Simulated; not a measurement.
# SnTl2Cl6, r2SCAN: a self-consistent calculation at fixed positions

Program: an electronic-structure code (development build), plane waves with its own PAW datasets. The cell is strained, with displaced atoms. It was generated, and needn't be a real material.

## Input

Lengths are in Å, energies in eV and positions fractional. Keys for the starting density, mixing and convergence are left out.

```yaml
crystal:
  lattice:
    - [-0.16038, 5.063341, 4.878317]
    - [5.000257, -0.025754, 4.743691]
    - [5.17411, 5.102569, -0.199608]
  atoms:
    - { symbol: Sn, position: [0.042208, 0.000997, 0.965976] }
    - { symbol: Tl, position: [0.212639, 0.232215, 0.316596] }
    - { symbol: Tl, position: [0.72801, 0.718466, 0.740349] }
    - { symbol: Cl, position: [0.757742, 0.218473, 0.243188] }
    - { symbol: Cl, position: [0.236095, 0.752501, 0.195043] }
    - { symbol: Cl, position: [0.230699, 0.738142, 0.732329] }
    - { symbol: Cl, position: [0.777318, 0.249302, 0.754824] }
    - { symbol: Cl, position: [0.238664, 0.21469, 0.766645] }
    - { symbol: Cl, position: [0.757064, 0.733141, 0.181938] }
kpoints:
  mp_grid: { grid: [3, 3, 3], shift: [0.5, 0.0, 0.0] }
magnetization:
  spin_polarized: false
scf:
  occupations: { method: fermi_dirac }
  lower_state_search: "off"
hamiltonian:
  pseudopotentials: { kind: paw }
  xc: r2scan
basis:
  ecutwfc: 500
```

## Result

- Free energy: -35465.7266 eV per cell, -3940.6363 eV per atom (its zero depends on the PAW datasets)
- Energy extrapolated to zero smearing: -35465.7266 eV per cell
- Valence electrons: 82
- k-points at the start of the run: 14
- Spin: not polarised

Electrons near each atom are the smooth valence density's integral over a sphere (radii in Å: Sn 1.40, Tl 1.40, Cl 1.28). The spheres may overlap, only waves up to 11 Å⁻¹ are summed, and the values aren't ionic charges.

| Atom | Electrons |
|---|---|
| Sn 1 | 12.73 |
| Tl 2 | 11.09 |
| Tl 3 | 11.09 |
| Cl 4 | 6.19 |
| Cl 5 | 6.36 |
| Cl 6 | 6.20 |
| Cl 7 | 6.25 |
| Cl 8 | 6.53 |
| Cl 9 | 6.17 |

Long-wave Fourier components of the smooth valence density, as its integral over the cell times exp(-iG·r), in electrons:

| h k l | d, Å | Re | Im |
|---|---|---|---|
| 0 0 1 | 5.995 | 11.3 | 4.07 |
| 1 0 0 | 5.933 | 15.4 | -2.62 |
| 0 1 0 | 5.725 | 12.1 | 0.12 |
| 1 1 1 | 5.684 | 17.4 | -0.01 |
| 0 1 1 | 5.159 | 1.62 | 5.52 |
| 1 0 1 | 5.096 | 2.57 | 1.23 |
| 1 1 0 | 4.902 | 2.71 | -10.1 |
| 1 0 -1 | 3.678 | 14.4 | 1.19 |
| 1 1 2 | 3.629 | 15.0 | 0.19 |
| 1 -1 0 | 3.622 | 16.5 | -1.97 |
| 0 1 -1 | 3.556 | 15.9 | 5.03 |
| 2 1 1 | 3.510 | 15.8 | 1.34 |
| 1 2 1 | 3.442 | 16.1 | -2.31 |
| 0 1 2 | 3.158 | 20.4 | 4.45 |

This state isn't known to be the ground state.
